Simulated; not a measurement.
# Li4Pb2Cd2, a composed functional: a self-consistent calculation at fixed positions

Program: an electronic-structure code (development build), plane waves with its own PAW datasets. The cell is strained, with displaced atoms. It was generated, and needn't be a real material.

## Input

Lengths are in Å, energies in eV and positions fractional. Keys for the starting density, mixing and convergence are left out.

```yaml
crystal:
  lattice:
    - [-3.3742, 6.75544, 3.368272]
    - [3.351854, -0.003424, 3.352773]
    - [3.344535, 3.36094, 0.003895]
  atoms:
    - { symbol: Li, position: [0.118365, 0.401204, 0.249211] }
    - { symbol: Li, position: [0.626102, 0.873708, 0.226581] }
    - { symbol: Pb, position: [0.982065, 0.991296, 0.010222] }
    - { symbol: Pb, position: [0.505673, 0.520456, 0.009597] }
    - { symbol: Cd, position: [0.35606, 0.104413, 0.774649] }
    - { symbol: Cd, position: [0.862897, 0.677484, 0.735561] }
    - { symbol: Li, position: [0.255314, 0.738294, 0.45173] }
    - { symbol: Li, position: [0.727126, 0.232401, 0.538358] }
kpoints:
  mp_grid: { grid: [3, 5, 5], shift: [0.5, 0.5, 0.0] }
magnetization:
  spin_polarized: false
scf:
  occupations: { method: gaussian, width: 0.2912 }
  lower_state_search: "off"
hamiltonian:
  pseudopotentials: { kind: paw }
  xc: { exchange: r2scan, correlation: pbesol }
basis:
  ecutwfc: 500
```

## Result

- Free energy: -41248.6880 eV per cell, -5156.0860 eV per atom (its zero depends on the PAW datasets)
- Energy extrapolated to zero smearing: -41248.6777 eV per cell
- Valence electrons: 80
- k-points at the start of the run: 38
- Spin: not polarised

Electrons near each atom are the smooth valence density's integral over a sphere (radii in Å: Li 1.40, Pb 1.40, Cd 1.40). The spheres may overlap, only waves up to 11 Å⁻¹ are summed, and the values aren't ionic charges.

| Atom | Electrons |
|---|---|
| Li 1 | 2.61 |
| Li 2 | 2.71 |
| Pb 3 | 12.26 |
| Pb 4 | 12.26 |
| Cd 5 | 18.83 |
| Cd 6 | 18.89 |
| Li 7 | 2.59 |
| Li 8 | 2.59 |

Long-wave Fourier components of the smooth valence density, as its integral over the cell times exp(-iG·r), in electrons:

| h k l | d, Å | Re | Im |
|---|---|---|---|
| 1 0 0 | 7.785 | 0.16 | 1.43 |
| 1 0 1 | 4.051 | -3.02 | -0.95 |
| 0 1 0 | 4.044 | 5.48 | 6.63 |
| 0 1 1 | 4.041 | -0.30 | 5.04 |
| 2 0 0 | 3.892 | 8.82 | 27.4 |
| 1 -1 0 | 3.880 | 20.4 | -24.1 |
| 1 1 1 | 3.875 | 13.5 | -28.6 |
| 0 0 1 | 3.869 | 16.3 | 25.4 |
| 2 0 1 | 3.370 | -11.8 | -4.32 |
| 1 1 0 | 3.355 | -11.5 | 0.92 |
| 1 -1 -1 | 3.354 | -11.6 | -4.59 |
| 2 -1 0 | 3.091 | 2.44 | 5.71 |
| 2 1 1 | 3.087 | -2.58 | 0.24 |
| 1 0 -1 | 3.076 | -1.45 | -1.69 |

This state isn't known to be the ground state.
